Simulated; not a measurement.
# Ba2F2Zn2Sb2, r2SCAN: a self-consistent calculation at fixed positions

Program: an electronic-structure code (development build), plane waves with its own PAW datasets. The cell matches entry 7203813 of the Crystallography Open Database, at 1.022 times its volume per atom.

## Input

Lengths are in Å, energies in eV and positions fractional. Keys for the starting density, mixing and convergence are left out.

```yaml
crystal:
  lattice:
    - [4.471336, 0.0, 0.0]
    - [0.0, 4.471336, 0.0]
    - [0.0, 0.0, 9.851587]
  atoms:
    - { symbol: Ba, position: [0.75, 0.75, 0.35079] }
    - { symbol: Ba, position: [0.25, 0.25, 0.64921] }
    - { symbol: F, position: [0.25, 0.75, 0.5] }
    - { symbol: F, position: [0.75, 0.25, 0.5] }
    - { symbol: Zn, position: [0.25, 0.75, 0.0] }
    - { symbol: Zn, position: [0.75, 0.25, 0.0] }
    - { symbol: Sb, position: [0.25, 0.25, 0.16604] }
    - { symbol: Sb, position: [0.75, 0.75, 0.83396] }
kpoints:
  mp_grid: { grid: [4, 4, 2], shift: [0.5, 0.5, 0.0] }
magnetization:
  spin_polarized: false
scf:
  occupations: { method: fermi_dirac }
  lower_state_search: "off"
hamiltonian:
  pseudopotentials: { kind: paw }
  xc: r2scan
basis:
  ecutwfc: 500
```

## Result

- Free energy: -33208.4078 eV per cell, -4151.0510 eV per atom (its zero depends on the PAW datasets)
- Energy extrapolated to zero smearing: -33208.4077 eV per cell
- Valence electrons: 88
- k-points at the start of the run: 6
- Spin: not polarised

Electrons near each atom are the smooth valence density's integral over a sphere (radii in Å: Ba 1.40, F 0.96, Zn 1.40, Sb 1.40). The spheres may overlap, only waves up to 11 Å⁻¹ are summed, and the values aren't ionic charges.

| Atom | Electrons |
|---|---|
| Ba 1 | 7.33 |
| Ba 2 | 7.33 |
| F 3 | 6.73 |
| F 4 | 6.73 |
| Zn 5 | 11.15 |
| Zn 6 | 11.15 |
| Sb 7 | 13.21 |
| Sb 8 | 13.21 |

Long-wave Fourier components of the smooth valence density, as its integral over the cell times exp(-iG·r), in electrons:

| h k l | d, Å | Re | Im |
|---|---|---|---|
| 0 0 1 | 9.852 | 13.1 | 0.00 |
| 0 0 2 | 4.926 | 17.8 | 0.00 |
| 0 1 1 | 4.072 | -10.7 | 0.00 |
| 0 1 -1 | 4.072 | 10.7 | 0.00 |
| 1 0 1 | 4.072 | -10.7 | 0.00 |
| 1 0 -1 | 4.072 | 10.7 | 0.00 |
| 0 1 2 | 3.311 | -24.5 | 0.00 |
| 0 1 -2 | 3.311 | 24.5 | 0.00 |
| 1 0 2 | 3.311 | -24.5 | 0.00 |
| 1 0 -2 | 3.311 | 24.5 | 0.00 |
| 0 0 3 | 3.284 | -5.56 | 0.00 |
| 1 1 0 | 3.162 | 2.66 | 0.00 |
| 1 -1 0 | 3.162 | -2.66 | 0.00 |
| 1 1 1 | 3.010 | 0.88 | 0.00 |

This state isn't known to be the ground state.
